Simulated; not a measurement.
# Tl2Sn2, PBE: a self-consistent calculation at fixed positions

Program: an electronic-structure code (development build), plane waves with its own PAW datasets. The cell matches entry 1539744 of the Crystallography Open Database, at 0.977 times its volume per atom.

## Input

Lengths are in Å, energies in eV and positions fractional. Keys for the starting density, mixing and convergence are left out.

```yaml
crystal:
  lattice:
    - [5.073059, 0.0, 0.0]
    - [0.0, 5.073059, 0.0]
    - [0.0, 0.0, 4.341673]
  atoms:
    - { symbol: Tl, position: [0.5, 0.5, 0.0] }
    - { symbol: Sn, position: [0.0, 0.5, 0.5] }
    - { symbol: Sn, position: [0.5, 0.0, 0.5] }
    - { symbol: Tl, position: [0.0, 0.0, 0.0] }
kpoints:
  mp_grid: { grid: [4, 4, 4], shift: [0.5, 0.5, 0.5] }
magnetization:
  spin_polarized: false
scf:
  occupations: { method: gaussian, width: 0.0552 }
  lower_state_search: "off"
hamiltonian:
  pseudopotentials: { kind: paw }
  xc: pbe
basis:
  ecutwfc: 420
```

## Result

- Free energy: -34936.3676 eV per cell, -8734.0919 eV per atom (its zero depends on the PAW datasets)
- Energy extrapolated to zero smearing: -34936.3637 eV per cell
- Valence electrons: 54
- k-points at the start of the run: 6
- Spin: not polarised

Electrons near each atom are the smooth valence density's integral over a sphere (radii in Å: Tl 1.40, Sn 1.40). The spheres may overlap, only waves up to 11 Å⁻¹ are summed, and the values aren't ionic charges.

| Atom | Electrons |
|---|---|
| Tl 1 | 11.27 |
| Sn 2 | 12.10 |
| Sn 3 | 12.10 |
| Tl 4 | 11.27 |

Long-wave Fourier components of the smooth valence density, as its integral over the cell times exp(-iG·r), in electrons:

| h k l | d, Å | Re | Im |
|---|---|---|---|
| 0 0 1 | 4.342 | -2.16 | 0.00 |
| 1 1 0 | 3.587 | -2.29 | 0.00 |
| 1 -1 0 | 3.587 | -2.29 | 0.00 |
| 1 1 1 | 2.765 | 27.6 | 0.00 |
| 1 1 -1 | 2.765 | 27.6 | 0.00 |
| 1 -1 1 | 2.765 | 27.6 | 0.00 |
| 1 -1 -1 | 2.765 | 27.6 | 0.00 |
| 0 2 0 | 2.537 | 25.1 | 0.00 |
| 2 0 0 | 2.537 | 25.1 | 0.00 |
| 0 2 1 | 2.190 | -2.74 | 0.00 |
| 0 2 -1 | 2.190 | -2.74 | 0.00 |
| 2 0 1 | 2.190 | -2.74 | 0.00 |
| 2 0 -1 | 2.190 | -2.74 | 0.00 |
| 0 0 2 | 2.171 | 20.4 | 0.00 |

This state isn't known to be the ground state.
